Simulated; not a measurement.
# Pt7Sb4La3, PBE: a self-consistent calculation at fixed positions

Program: an electronic-structure code (development build), plane waves with its own PAW datasets. The cell is a known structure type with other elements put in, then strained and with its atoms displaced. It was generated, and needn't be a real material.

## Input

Lengths are in Å, energies in eV and positions fractional. Keys for the starting density, mixing and convergence are left out.

```yaml
crystal:
  lattice:
    - [-0.007303, 4.300758, -0.065273]
    - [8.410485, -2.164397, 0.178202]
    - [-1.928719, 2.276312, -8.379128]
  atoms:
    - { symbol: Pt, position: [0.060589, 0.708273, 0.656141] }
    - { symbol: Pt, position: [0.985337, 0.269598, 0.247214] }
    - { symbol: Sb, position: [0.146776, 0.275436, 0.964475] }
    - { symbol: Sb, position: [0.863038, 0.662757, 0.040982] }
    - { symbol: Pt, position: [0.44593, 0.604246, 0.852056] }
    - { symbol: Pt, position: [0.580339, 0.394893, 0.113741] }
    - { symbol: La, position: [0.095569, 0.61313, 0.2864] }
    - { symbol: La, position: [0.859375, 0.343107, 0.666072] }
    - { symbol: Pt, position: [0.538164, 0.468947, 0.504291] }
    - { symbol: La, position: [0.498915, 0.020618, 0.985255] }
    - { symbol: Sb, position: [0.407197, 0.144988, 0.429526] }
    - { symbol: Sb, position: [0.640385, 0.85576, 0.585604] }
    - { symbol: Pt, position: [0.139614, 0.091095, 0.695127] }
    - { symbol: Pt, position: [0.84301, 0.923784, 0.268044] }
kpoints:
  mp_grid: { grid: [5, 3, 2], shift: [0.5, 0.0, 0.0] }
magnetization:
  spin_polarized: false
scf:
  occupations: { method: fermi_dirac }
  lower_state_search: "off"
hamiltonian:
  pseudopotentials: { kind: paw }
  xc: pbe
basis:
  ecutwfc: 420
```

## Result

- Free energy: -132357.4582 eV per cell, -9454.1042 eV per atom (its zero depends on the PAW datasets)
- Energy extrapolated to zero smearing: -132357.3357 eV per cell
- Valence electrons: 219
- k-points at the start of the run: 16
- Spin: not polarised

Electrons near each atom are the smooth valence density's integral over a sphere (radii in Å: Pt 1.40, Sb 1.40, La 1.40). The spheres may overlap, only waves up to 11 Å⁻¹ are summed, and the values aren't ionic charges.

| Atom | Electrons |
|---|---|
| Pt 1 | 17.00 |
| Pt 2 | 17.18 |
| Sb 3 | 13.69 |
| Sb 4 | 13.45 |
| Pt 5 | 16.99 |
| Pt 6 | 17.39 |
| La 7 | 8.41 |
| La 8 | 8.38 |
| Pt 9 | 17.03 |
| La 10 | 8.22 |
| Sb 11 | 13.35 |
| Sb 12 | 13.23 |
| Pt 13 | 17.27 |
| Pt 14 | 16.96 |

Long-wave Fourier components of the smooth valence density, as its integral over the cell times exp(-iG·r), in electrons:

| h k l | d, Å | Re | Im |
|---|---|---|---|
| 0 0 1 | 8.309 | -5.71 | -0.31 |
| 0 1 0 | 8.159 | -15.9 | -9.87 |
| 0 1 -1 | 6.685 | 3.87 | -5.13 |
| 0 1 1 | 5.225 | -34.7 | -5.55 |
| 0 0 2 | 4.155 | -2.01 | -23.4 |
| 0 1 -2 | 4.127 | -23.4 | -6.10 |
| 1 -1 1 | 4.118 | 2.60 | 9.17 |
| 0 2 0 | 4.080 | -8.42 | -7.79 |
| 0 2 -1 | 4.072 | -34.7 | -3.23 |
| 1 0 0 | 4.068 | 4.99 | 5.57 |
| 1 0 1 | 4.006 | 28.3 | -6.97 |
| 1 -1 0 | 3.947 | 32.9 | -5.41 |
| 1 -1 2 | 3.477 | -17.2 | -21.6 |
| 1 -2 1 | 3.417 | -22.3 | 0.92 |

This state isn't known to be the ground state.
